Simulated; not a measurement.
# Na3SO4Tm, r2SCAN: a self-consistent calculation at fixed positions

Program: an electronic-structure code (development build), plane waves with its own PAW datasets. The cell is a known structure type with other elements put in, then strained and with its atoms displaced. It was generated, and needn't be a real material.

## Input

Lengths are in Å, energies in eV and positions fractional. Keys for the starting density, mixing and convergence are left out.

```yaml
crystal:
  lattice:
    - [5.120298, -0.043346, -0.008967]
    - [-0.204161, 5.109255, -0.079386]
    - [-0.168389, -0.243915, 5.067039]
  atoms:
    - { symbol: Na, position: [0.511278, 0.516923, 0.97902] }
    - { symbol: Na, position: [0.992645, 0.535619, 0.479482] }
    - { symbol: Na, position: [0.492389, 0.996321, 0.486856] }
    - { symbol: S, position: [0.490387, 0.486413, 0.498638] }
    - { symbol: O, position: [0.299317, 0.291205, 0.305794] }
    - { symbol: O, position: [0.653416, 0.665042, 0.328252] }
    - { symbol: O, position: [0.32038, 0.685798, 0.660727] }
    - { symbol: O, position: [0.681926, 0.345793, 0.700738] }
    - { symbol: Tm, position: [0.007363, 0.007081, 0.020338] }
kpoints:
  mp_grid: { grid: [4, 4, 4], shift: [0.0, 0.5, 0.5] }
magnetization:
  spin_polarized: false
scf:
  occupations: { method: fermi_dirac }
  lower_state_search: standard
hamiltonian:
  pseudopotentials: { kind: paw }
  xc: r2scan
basis:
  ecutwfc: 500
```

## Result

- Free energy: -20564.0975 eV per cell, -2284.8997 eV per atom (its zero depends on the PAW datasets)
- Energy extrapolated to zero smearing: -20563.9296 eV per cell
- Valence electrons: 80
- k-points at the start of the run: 32
- Spin: not polarised

Electrons near each atom are the smooth valence density's integral over a sphere (radii in Å: Na 1.40, S 1.32, O 0.95, Tm 1.40). The spheres may overlap, only waves up to 11 Å⁻¹ are summed, and the values aren't ionic charges.

| Atom | Electrons |
|---|---|
| Na 1 | 9.27 |
| Na 2 | 9.00 |
| Na 3 | 9.02 |
| S 4 | 8.52 |
| O 5 | 5.84 |
| O 6 | 5.97 |
| O 7 | 5.90 |
| O 8 | 5.85 |
| Tm 9 | 20.88 |

Long-wave Fourier components of the smooth valence density, as its integral over the cell times exp(-iG·r), in electrons:

| h k l | d, Å | Re | Im |
|---|---|---|---|
| 1 0 0 | 5.111 | -1.77 | -1.30 |
| 0 1 0 | 5.098 | -1.58 | 1.42 |
| 0 0 1 | 5.062 | -1.55 | -3.25 |
| 0 1 -1 | 3.713 | 17.4 | 0.76 |
| 1 -1 0 | 3.704 | 17.8 | -2.42 |
| 1 0 -1 | 3.666 | 18.5 | 3.96 |
| 1 0 1 | 3.531 | 15.1 | -2.69 |
| 1 1 0 | 3.521 | 16.5 | -4.46 |
| 0 1 1 | 3.482 | 15.4 | -6.69 |
| 1 -1 1 | 3.017 | 32.4 | -11.2 |
| 1 1 -1 | 2.991 | 31.9 | -15.7 |
| 1 -1 -1 | 2.962 | 31.0 | 14.1 |
| 1 1 1 | 2.800 | 30.4 | 10.8 |
| 2 0 0 | 2.555 | 24.8 | -2.21 |

This state isn't known to be the ground state.
